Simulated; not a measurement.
# La2Ni2O3Se2, r2SCAN: a self-consistent calculation at fixed positions

Program: an electronic-structure code (development build), plane waves with its own PAW datasets. The cell is a known structure type with other elements put in, at an estimated volume. It was generated, and needn't be a real material.

## Input

Lengths are in Å, energies in eV and positions fractional. Keys for the starting density, mixing and convergence are left out.

```yaml
crystal:
  lattice:
    - [0.0, 4.0674, 0.0]
    - [4.0674, 0.0, 0.0]
    - [2.0337, 2.0337, -9.207395]
  atoms:
    - { symbol: La, position: [0.68311, 0.68311, 0.63378] }
    - { symbol: La, position: [0.31689, 0.31689, 0.36622] }
    - { symbol: Ni, position: [0.0, 0.5, 0.0] }
    - { symbol: Ni, position: [0.5, 0.0, 0.0] }
    - { symbol: O, position: [0.25, 0.75, 0.5] }
    - { symbol: O, position: [0.75, 0.25, 0.5] }
    - { symbol: O, position: [0.5, 0.5, 0.0] }
    - { symbol: Se, position: [0.09517, 0.09517, 0.80966] }
    - { symbol: Se, position: [0.90483, 0.90483, 0.19034] }
kpoints:
  mp_grid: { grid: [5, 5, 2], shift: [0.5, 0.5, 0.0] }
magnetization:
  spin_polarized: false
scf:
  occupations: { method: methfessel_paxton, width: 0.0328 }
  lower_state_search: "off"
hamiltonian:
  pseudopotentials: { kind: paw }
  xc: r2scan
basis:
  ecutwfc: 500
```

## Result

- Free energy: -36892.4007 eV per cell, -4099.1556 eV per atom (its zero depends on the PAW datasets)
- Energy extrapolated to zero smearing: -36892.4008 eV per cell
- Valence electrons: 108
- k-points at the start of the run: 18
- Spin: not polarised

Electrons near each atom are the smooth valence density's integral over a sphere (radii in Å: La 1.40, Ni 1.38, O 0.95, Se 1.40). The spheres may overlap, only waves up to 11 Å⁻¹ are summed, and the values aren't ionic charges.

| Atom | Electrons |
|---|---|
| La 1 | 8.23 |
| La 2 | 8.23 |
| Ni 3 | 17.42 |
| Ni 4 | 17.42 |
| O 5 | 5.74 |
| O 6 | 5.74 |
| O 7 | 5.64 |
| Se 8 | 15.06 |
| Se 9 | 15.06 |

Long-wave Fourier components of the smooth valence density, as its integral over the cell times exp(-iG·r), in electrons:

| h k l | d, Å | Re | Im |
|---|---|---|---|
| 0 0 1 | 9.207 | 27.1 | 0.00 |
| 0 0 2 | 4.604 | 26.6 | 0.00 |
| 0 1 0 | 3.972 | 11.0 | 0.00 |
| 0 1 1 | 3.972 | 11.0 | 0.00 |
| 1 0 0 | 3.972 | 11.0 | 0.00 |
| 1 0 1 | 3.972 | 11.0 | 0.00 |
| 0 1 2 | 3.391 | -0.80 | 0.00 |
| 0 1 -1 | 3.391 | -0.80 | 0.00 |
| 1 0 2 | 3.391 | -0.80 | 0.00 |
| 1 0 -1 | 3.391 | -0.80 | 0.00 |
| 0 0 3 | 3.069 | 9.31 | 0.00 |
| 1 1 1 | 2.876 | -2.53 | 0.00 |
| 1 -1 0 | 2.876 | -2.53 | 0.00 |
| 1 1 0 | 2.745 | -10.2 | 0.00 |

This state isn't known to be the ground state.
